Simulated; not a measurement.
# Co4Cl8, r2SCAN: a self-consistent calculation at fixed positions

Program: an electronic-structure code (development build), plane waves with its own PAW datasets. The cell is a known structure type with other elements put in, then strained and with its atoms displaced. It was generated, and needn't be a real material.

## Input

Lengths are in Å, energies in eV and positions fractional. Keys for the starting density, mixing and convergence are left out.

```yaml
crystal:
  lattice:
    - [5.962525, 0.007306, 0.022221]
    - [0.007306, 5.974194, -0.00289]
    - [0.022221, -0.00289, 5.960954]
  atoms:
    - { symbol: Co, position: [0.999839, 0.997479, 0.000631] }
    - { symbol: Co, position: [0.49222, 0.991614, 0.498505] }
    - { symbol: Co, position: [0.508292, 0.492637, 0.002921] }
    - { symbol: Co, position: [0.004156, 0.499795, 0.505189] }
    - { symbol: Cl, position: [0.368497, 0.388905, 0.376603] }
    - { symbol: Cl, position: [0.118793, 0.623207, 0.881615] }
    - { symbol: Cl, position: [0.876876, 0.121753, 0.622448] }
    - { symbol: Cl, position: [0.624445, 0.870964, 0.114034] }
    - { symbol: Cl, position: [0.622426, 0.623384, 0.60723] }
    - { symbol: Cl, position: [0.889964, 0.389092, 0.12929] }
    - { symbol: Cl, position: [0.131862, 0.882735, 0.375506] }
    - { symbol: Cl, position: [0.388167, 0.120869, 0.882461] }
kpoints:
  mp_grid: { grid: [3, 3, 3], shift: [0.0, 0.0, 0.0] }
magnetization:
  spin_polarized: false
scf:
  occupations: { method: tetrahedron }
  lower_state_search: "off"
hamiltonian:
  pseudopotentials: { kind: paw }
  xc: r2scan
basis:
  ecutwfc: 500
```

## Result

- Free energy: -29195.0668 eV per cell, -2432.9222 eV per atom (its zero depends on the PAW datasets)
- Valence electrons: 124
- k-points at the start of the run: 14
- Spin: not polarised

Electrons near each atom are the smooth valence density's integral over a sphere (radii in Å: Co 1.39, Cl 1.28). The spheres may overlap, only waves up to 11 Å⁻¹ are summed, and the values aren't ionic charges.

| Atom | Electrons |
|---|---|
| Co 1 | 16.20 |
| Co 2 | 16.22 |
| Co 3 | 16.20 |
| Co 4 | 16.28 |
| Cl 5 | 6.27 |
| Cl 6 | 6.27 |
| Cl 7 | 6.24 |
| Cl 8 | 6.26 |
| Cl 9 | 6.26 |
| Cl 10 | 6.26 |
| Cl 11 | 6.27 |
| Cl 12 | 6.26 |

Long-wave Fourier components of the smooth valence density, as its integral over the cell times exp(-iG·r), in electrons:

| h k l | d, Å | Re | Im |
|---|---|---|---|
| 0 1 0 | 5.974 | -0.51 | 1.09 |
| 1 0 0 | 5.962 | 0.20 | -0.69 |
| 0 0 1 | 5.961 | -0.04 | -0.66 |
| 1 0 1 | 4.231 | -0.53 | 2.30 |
| 1 1 0 | 4.225 | -0.70 | -1.15 |
| 0 1 -1 | 4.222 | 0.01 | -1.45 |
| 0 1 1 | 4.218 | 0.68 | -0.45 |
| 1 -1 0 | 4.215 | -0.33 | -0.59 |
| 1 0 -1 | 4.200 | 0.75 | 1.30 |
| 1 1 1 | 3.455 | 39.4 | 1.68 |
| 1 -1 1 | 3.451 | 40.9 | -3.34 |
| 1 1 -1 | 3.440 | 41.1 | 2.40 |
| 1 -1 -1 | 3.432 | 40.6 | -1.37 |
| 0 2 0 | 2.987 | 51.4 | 2.81 |

This state isn't known to be the ground state.
